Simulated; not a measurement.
# P2HoCo2, a composed functional: a self-consistent calculation at fixed positions

Program: an electronic-structure code (development build), plane waves with its own PAW datasets. The cell is a known structure type with other elements put in, then strained and with its atoms displaced. It was generated, and needn't be a real material.

## Input

Lengths are in Å, energies in eV and positions fractional. Keys for the starting density, mixing and convergence are left out.

```yaml
crystal:
  lattice:
    - [0.008777, 3.750254, 0.009127]
    - [3.745342, 0.008777, -0.021445]
    - [1.909872, 1.865551, -5.850388]
  atoms:
    - { symbol: P, position: [0.374324, 0.353848, 0.290919] }
    - { symbol: P, position: [0.646249, 0.665861, 0.708395] }
    - { symbol: Ho, position: [0.000643, 0.014944, 0.994104] }
    - { symbol: Co, position: [0.737221, 0.26459, 0.497442] }
    - { symbol: Co, position: [0.246961, 0.753249, 0.49927] }
kpoints:
  mp_grid: { grid: [5, 5, 3], shift: [0.0, 0.0, 0.5] }
magnetization:
  spin_polarized: false
scf:
  occupations: { method: gaussian, width: 0.0265 }
  lower_state_search: "off"
hamiltonian:
  pseudopotentials: { kind: paw }
  xc: { exchange: { rpw86: 0.27, pbe: 0.73 }, correlation: pbe }
basis:
  ecutwfc: 420
```

## Result

- Free energy: -23123.7136 eV per cell, -4624.7427 eV per atom (its zero depends on the PAW datasets)
- Energy extrapolated to zero smearing: -23123.7025 eV per cell
- Valence electrons: 65
- k-points at the start of the run: 38
- Spin: not polarised

Electrons near each atom are the smooth valence density's integral over a sphere (radii in Å: P 1.39, Ho 1.40, Co 1.39). The spheres may overlap, only waves up to 11 Å⁻¹ are summed, and the values aren't ionic charges.

| Atom | Electrons |
|---|---|
| P 1 | 5.01 |
| P 2 | 4.96 |
| Ho 3 | 18.87 |
| Co 4 | 17.28 |
| Co 5 | 17.25 |

Long-wave Fourier components of the smooth valence density, as its integral over the cell times exp(-iG·r), in electrons:

| h k l | d, Å | Re | Im |
|---|---|---|---|
| 0 0 1 | 5.844 | -14.9 | 0.35 |
| 0 1 1 | 3.578 | 12.6 | -0.70 |
| 1 0 0 | 3.576 | 11.0 | 0.11 |
| 1 0 1 | 3.566 | 13.3 | 0.74 |
| 0 1 0 | 3.555 | 11.3 | -1.19 |
| 0 0 2 | 2.922 | 35.2 | 1.50 |
| 0 1 2 | 2.715 | 14.5 | -0.38 |
| 1 0 -1 | 2.708 | 15.7 | -0.66 |
| 1 0 2 | 2.695 | 14.1 | 0.65 |
| 0 1 -1 | 2.685 | 15.9 | -1.86 |
| 1 1 1 | 2.656 | -8.56 | -1.21 |
| 1 -1 0 | 2.644 | -8.42 | -1.40 |
| 1 1 2 | 2.422 | 33.2 | 0.12 |
| 1 -1 -1 | 2.419 | 33.3 | 2.73 |

This state isn't known to be the ground state.
